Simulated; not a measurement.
# Ba3Cr2O8, a composed functional: a self-consistent calculation at fixed positions

Program: an electronic-structure code (development build), plane waves with its own PAW datasets. The cell is a known structure type with other elements put in, at an estimated volume. It was generated, and needn't be a real material.

## Input

Lengths are in Å, energies in eV and positions fractional. Keys for the starting density, mixing and convergence are left out.

```yaml
crystal:
  lattice:
    - [2.87186753, 4.97420424, 0.0]
    - [-2.87186753, 4.97420424, 0.0]
    - [0.0, -3.3161355, 7.04938286]
  atoms:
    - { symbol: Ba, position: [0.0, 0.0, 0.0] }
    - { symbol: Ba, position: [0.2053, 0.2053, 0.6159] }
    - { symbol: Ba, position: [0.7947, 0.7947, 0.3841] }
    - { symbol: Cr, position: [0.4076, 0.4076, 0.2228] }
    - { symbol: Cr, position: [0.5924, 0.5924, 0.7772] }
    - { symbol: O, position: [0.328, 0.328, 0.984] }
    - { symbol: O, position: [0.672, 0.672, 0.016] }
    - { symbol: O, position: [0.7264, 0.2398, 0.6926] }
    - { symbol: O, position: [0.7264, 0.7264, 0.6926] }
    - { symbol: O, position: [0.2398, 0.7264, 0.6926] }
    - { symbol: O, position: [0.2736, 0.7602, 0.3074] }
    - { symbol: O, position: [0.7602, 0.2736, 0.3074] }
    - { symbol: O, position: [0.2736, 0.2736, 0.3074] }
kpoints:
  mp_grid: { grid: [4, 4, 3], shift: [0.0, 0.0, 0.0] }
magnetization:
  spin_polarized: false
scf:
  occupations: { method: fermi_dirac }
  lower_state_search: "off"
hamiltonian:
  pseudopotentials: { kind: paw }
  xc: { exchange: pbe, correlation: pbe }
basis:
  ecutwfc: 420
```

## Result

- Free energy: -29156.4109 eV per cell, -2242.8008 eV per atom (its zero depends on the PAW datasets)
- Energy extrapolated to zero smearing: -29156.2259 eV per cell
- Valence electrons: 106
- k-points at the start of the run: 17
- Spin: not polarised

Electrons near each atom are the smooth valence density's integral over a sphere (radii in Å: Ba 1.40, Cr 1.40, O 0.95). The spheres may overlap, only waves up to 11 Å⁻¹ are summed, and the values aren't ionic charges.

| Atom | Electrons |
|---|---|
| Ba 1 | 7.36 |
| Ba 2 | 7.39 |
| Ba 3 | 7.39 |
| Cr 4 | 16.00 |
| Cr 5 | 16.00 |
| O 6 | 5.68 |
| O 7 | 5.68 |
| O 8 | 5.68 |
| O 9 | 5.68 |
| O 10 | 5.68 |
| O 11 | 5.68 |
| O 12 | 5.68 |
| O 13 | 5.68 |

Long-wave Fourier components of the smooth valence density, as its integral over the cell times exp(-iG·r), in electrons:

| h k l | d, Å | Re | Im |
|---|---|---|---|
| 0 0 1 | 7.049 | -0.36 | 0.00 |
| 0 1 0 | 4.842 | -17.2 | 0.00 |
| 1 0 0 | 4.842 | -17.2 | 0.00 |
| 1 1 -1 | 4.842 | -17.2 | 0.00 |
| 1 0 -1 | 4.501 | 9.65 | 0.00 |
| 0 1 -1 | 4.501 | 9.65 | 0.00 |
| 1 1 0 | 4.501 | 9.65 | 0.00 |
| 1 1 -2 | 3.623 | -17.4 | 0.00 |
| 1 0 1 | 3.623 | -17.4 | 0.00 |
| 0 1 1 | 3.623 | -17.4 | 0.00 |
| 0 0 2 | 3.525 | -26.1 | 0.00 |
| 0 1 -2 | 3.222 | 19.8 | 0.00 |
| 1 0 -2 | 3.222 | 19.8 | 0.00 |
| 1 1 1 | 3.222 | 19.8 | 0.00 |

This state isn't known to be the ground state.
